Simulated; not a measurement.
# ONH3, revPBE0: a self-consistent calculation at fixed positions

Program: an electronic-structure code (development build), plane waves with its own PAW datasets. The system is an isolated atom, molecule or cluster in a periodic box.

## Input

Lengths are in Å, energies in eV and positions fractional. Keys for the starting density, mixing and convergence are left out.

```yaml
crystal:
  lattice:
    - [9.380638, 0.0, 0.0]
    - [0.0, 10.974099, 0.0]
    - [0.0, 0.0, 10.47299]
  atoms:
    - { symbol: O, position: [0.487690634, 0.488326357, 0.412808809] }
    - { symbol: "N", position: [0.459445282, 0.519388061, 0.533959768] }
    - { symbol: H, position: [0.484813357, 0.39273289, 0.411524278] }
    - { symbol: H, position: [0.540554718, 0.471674981, 0.588475722] }
    - { symbol: H, position: [0.475972817, 0.60726711, 0.536174172] }
kpoints:
  mp_grid: { grid: [1, 1, 1], shift: [0, 0, 0] }
magnetization:
  spin_polarized: false
scf:
  occupations: { method: fermi_dirac }
hamiltonian:
  pseudopotentials: { kind: paw }
  xc: revpbe0
basis:
  ecutwfc: 420
```

## Result

- Free energy: -998.9474 eV per cell, -199.7895 eV per atom (its zero depends on the PAW datasets)
- Valence electrons: 14
- k-points at the start of the run: 1
- Spin: not polarised

Electrons near each atom are the smooth valence density's integral over a sphere (radii in Å: O 0.95, N 1.02, H 0.66). The spheres may overlap, only waves up to 11 Å⁻¹ are summed, and the values aren't ionic charges.

| Atom | Electrons |
|---|---|
| O 1 | 6.01 |
| N 2 | 5.66 |
| H 3 | 0.88 |
| H 4 | 0.87 |
| H 5 | 1.06 |

Long-wave Fourier components of the smooth valence density, as its integral over the cell times exp(-iG·r), in electrons:

| h k l | d, Å | Re | Im |
|---|---|---|---|
| 0 1 0 | 10.974 | -13.2 | 0.08 |
| 0 0 1 | 10.473 | -12.2 | -1.87 |
| 1 0 0 | 9.381 | -13.1 | -1.78 |
| 0 1 1 | 7.577 | 10.9 | 1.61 |
| 0 1 -1 | 7.577 | 12.1 | -1.99 |
| 1 1 0 | 7.131 | 12.6 | 1.63 |
| 1 -1 0 | 7.131 | 12.2 | 1.74 |
| 1 0 1 | 6.987 | 11.4 | 3.48 |
| 1 0 -1 | 6.987 | 11.5 | -0.23 |
| 1 1 1 | 5.894 | -10.4 | -3.07 |
| 1 1 -1 | 5.894 | -11.6 | 0.32 |
| 1 -1 1 | 5.894 | -11.2 | -3.57 |
| 1 -1 -1 | 5.894 | -10.1 | 0.18 |
| 0 2 0 | 5.487 | 11.2 | -0.10 |

This state isn't known to be the ground state.
